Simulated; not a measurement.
# KO2Al, r2SCAN: a self-consistent calculation at fixed positions

Program: an electronic-structure code (development build), plane waves with its own PAW datasets. The cell is a known structure type with other elements put in, at an estimated volume. It was generated, and needn't be a real material.

## Input

Lengths are in Å, energies in eV and positions fractional. Keys for the starting density, mixing and convergence are left out.

```yaml
crystal:
  lattice:
    - [3.11534, 0.0, 0.0]
    - [-1.55767, 2.697975, 0.0]
    - [-1.55767, 0.899325, 6.103365]
  atoms:
    - { symbol: K, position: [0.0, 0.0, 0.0] }
    - { symbol: O, position: [0.2241, 0.7759, 0.6723] }
    - { symbol: O, position: [0.7759, 0.2241, 0.3277] }
    - { symbol: Al, position: [0.5, 0.5, 0.5] }
kpoints:
  mp_grid: { grid: [7, 7, 3], shift: [0.0, 0.0, 0.0] }
magnetization:
  spin_polarized: false
scf:
  occupations: { method: cold, width: 0.0147 }
  lower_state_search: "off"
hamiltonian:
  pseudopotentials: { kind: paw }
  xc: r2scan
basis:
  ecutwfc: 500
```

## Result

- Free energy: -3224.7492 eV per cell, -806.1873 eV per atom (its zero depends on the PAW datasets)
- Energy extrapolated to zero smearing: -3224.7492 eV per cell
- Valence electrons: 24
- k-points at the start of the run: 44
- Spin: not polarised

Electrons near each atom are the smooth valence density's integral over a sphere (radii in Å: K 1.40, O 0.95, Al 1.40). The spheres may overlap, only waves up to 11 Å⁻¹ are summed, and the values aren't ionic charges.

| Atom | Electrons |
|---|---|
| K 1 | 7.94 |
| O 2 | 5.72 |
| O 3 | 5.72 |
| Al 4 | 2.45 |

Long-wave Fourier components of the smooth valence density, as the integral over the cell of the density times exp(-iG·r), in electrons:

| h k l | d, Å | Re | Im |
|---|---|---|---|
| 0 0 1 | 6.103 | 0.23 | 0.00 |
| 0 0 2 | 3.052 | 0.27 | 0.00 |
| 1 0 0 | 2.669 | 5.69 | 0.00 |
| 1 -1 -1 | 2.669 | 5.69 | 0.00 |
| 0 1 0 | 2.669 | 5.69 | 0.00 |
| 1 0 -1 | 2.588 | -3.29 | 0.00 |
| 1 -1 0 | 2.588 | -3.29 | 0.00 |
| 0 1 1 | 2.588 | -3.29 | 0.00 |
| 1 0 1 | 2.324 | 9.68 | 0.00 |
| 1 -1 -2 | 2.324 | 9.68 | 0.00 |
| 0 1 -1 | 2.324 | 9.68 | 0.00 |
| 0 1 2 | 2.172 | 8.34 | 0.00 |
| 1 0 -2 | 2.172 | 8.34 | 0.00 |
| 1 -1 1 | 2.172 | 8.34 | 0.00 |

This state isn't known to be the ground state.
